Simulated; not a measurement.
# Si4Ba2, PBE: a self-consistent calculation at fixed positions

Program: an electronic-structure code (development build), plane waves with its own PAW datasets. The cell is strained, with displaced atoms. It was generated, and needn't be a real material.

## Input

Lengths are in Å, energies in eV and positions fractional. Keys for the starting density, mixing and convergence are left out.

```yaml
crystal:
  lattice:
    - [1.947559, 3.559701, -5.647899]
    - [-2.183403, 3.495224, -0.131934]
    - [2.104714, 3.249152, 5.503357]
  atoms:
    - { symbol: Si, position: [0.437148, 0.359961, 0.854565] }
    - { symbol: Si, position: [0.934832, 0.227524, 0.400372] }
    - { symbol: Si, position: [0.051593, 0.707472, 0.573533] }
    - { symbol: Si, position: [0.549924, 0.700339, 0.117428] }
    - { symbol: Ba, position: [0.041986, 0.004955, 0.051732] }
    - { symbol: Ba, position: [0.504782, 0.051441, 0.526017] }
kpoints:
  mp_grid: { grid: [3, 5, 3], shift: [0.5, 0.0, 0.5] }
magnetization:
  spin_polarized: false
scf:
  occupations: { method: fermi_dirac }
  lower_state_search: "off"
hamiltonian:
  pseudopotentials: { kind: paw }
  xc: pbe
basis:
  ecutwfc: 420
```

## Result

- Free energy: -14441.8989 eV per cell, -2406.9832 eV per atom (its zero depends on the PAW datasets)
- Energy extrapolated to zero smearing: -14441.8470 eV per cell
- Valence electrons: 36
- k-points at the start of the run: 23
- Spin: not polarised

Electrons near each atom are the smooth valence density's integral over a sphere (radii in Å: Si 1.40, Ba 1.40). The spheres may overlap, only waves up to 11 Å⁻¹ are summed, and the values aren't ionic charges.

| Atom | Electrons |
|---|---|
| Si 1 | 3.26 |
| Si 2 | 3.64 |
| Si 3 | 3.62 |
| Si 4 | 3.15 |
| Ba 5 | 7.42 |
| Ba 6 | 7.43 |

Long-wave Fourier components of the smooth valence density, as its integral over the cell times exp(-iG·r), in electrons:

| h k l | d, Å | Re | Im |
|---|---|---|---|
| 1 0 0 | 5.971 | -0.27 | -1.68 |
| 0 0 1 | 5.934 | -1.39 | -1.20 |
| 1 0 -1 | 5.567 | 3.29 | 1.83 |
| 1 1 0 | 3.933 | 1.90 | 0.47 |
| 0 1 1 | 3.775 | -0.22 | -0.05 |
| 0 1 0 | 3.660 | 7.31 | -1.35 |
| 1 0 1 | 3.522 | 4.75 | -3.73 |
| 1 1 1 | 3.443 | 3.06 | -5.25 |
| 2 0 -1 | 3.293 | -0.20 | -1.19 |
| 1 0 -2 | 3.274 | 1.26 | 0.15 |
| 1 1 -1 | 3.135 | 9.90 | -0.98 |
| 2 1 0 | 3.005 | 7.79 | -2.77 |
| 1 -1 -1 | 2.986 | 5.96 | 1.83 |
| 2 0 0 | 2.986 | 9.66 | -1.62 |

This state isn't known to be the ground state.
